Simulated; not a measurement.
# Ba2S5ClGe2, r2SCAN: a self-consistent calculation at fixed positions

Program: an electronic-structure code (development build), plane waves with its own PAW datasets. The cell is a crystal's, with a point defect. It was generated, and needn't be a real material.

## Input

Lengths are in Å, energies in eV and positions fractional. Keys for the starting density, mixing and convergence are left out.

```yaml
crystal:
  lattice:
    - [6.607926, 0.098837, -0.001804]
    - [-3.218368, 5.92252, -0.138718]
    - [-0.001514, -0.135268, 5.945441]
  atoms:
    - { symbol: Ba, position: [0.342502, 0.735482, 0.753081] }
    - { symbol: Ba, position: [0.730526, 0.403778, 0.290624] }
    - { symbol: S, position: [0.195586, 0.322591, 0.274444] }
    - { symbol: Cl, position: [0.839341, 0.197229, 0.769539] }
    - { symbol: S, position: [0.682367, 0.834273, 0.325523] }
    - { symbol: S, position: [0.831267, 0.666713, 0.776072] }
    - { symbol: S, position: [0.220263, 0.868545, 0.278515] }
    - { symbol: S, position: [0.331341, 0.107384, 0.711589] }
    - { symbol: Ge, position: [0.974597, 0.947732, 0.991997] }
    - { symbol: Ge, position: [0.001349, 0.032611, 0.468024] }
kpoints:
  mp_grid: { grid: [3, 3, 3], shift: [0.0, 0.0, 0.0] }
magnetization:
  spin_polarized: false
scf:
  occupations: { method: fermi_dirac }
  lower_state_search: "off"
hamiltonian:
  pseudopotentials: { kind: paw }
  xc: r2scan
basis:
  ecutwfc: 500
```

## Result

- Free energy: -26156.6455 eV per cell, -2615.6645 eV per atom (its zero depends on the PAW datasets)
- Energy extrapolated to zero smearing: -26156.5966 eV per cell
- Valence electrons: 85
- k-points at the start of the run: 14
- Spin: not polarised

Electrons near each atom are the smooth valence density's integral over a sphere (radii in Å: Ba 1.40, S 1.32, Cl 1.28, Ge 1.40). The spheres may overlap, only waves up to 11 Å⁻¹ are summed, and the values aren't ionic charges.

| Atom | Electrons |
|---|---|
| Ba 1 | 7.43 |
| Ba 2 | 7.32 |
| S 3 | 5.41 |
| Cl 4 | 6.25 |
| S 5 | 5.55 |
| S 6 | 5.55 |
| S 7 | 5.36 |
| S 8 | 5.40 |
| Ge 9 | 13.06 |
| Ge 10 | 13.45 |

Long-wave Fourier components of the smooth valence density, as its integral over the cell times exp(-iG·r), in electrons:

| h k l | d, Å | Re | Im |
|---|---|---|---|
| 0 1 0 | 5.965 | 24.2 | 3.67 |
| 0 0 1 | 5.941 | -4.99 | -0.23 |
| 1 0 0 | 5.852 | 23.4 | 2.73 |
| 1 -1 0 | 5.709 | 18.3 | -2.55 |
| 0 1 -1 | 4.310 | 2.12 | 3.59 |
| 1 0 -1 | 4.216 | 0.74 | 4.10 |
| 1 -1 1 | 4.163 | -1.83 | -9.54 |
| 1 0 1 | 4.124 | 2.80 | -0.15 |
| 0 1 1 | 4.116 | -3.95 | 7.68 |
| 1 -1 -1 | 4.071 | 0.99 | 2.89 |
| 1 1 0 | 3.452 | 19.6 | -5.78 |
| 1 -2 0 | 3.364 | 16.9 | 0.88 |
| 2 -1 0 | 3.303 | 20.6 | 3.09 |
| 1 1 -1 | 3.038 | 1.05 | 6.63 |

This state isn't known to be the ground state.
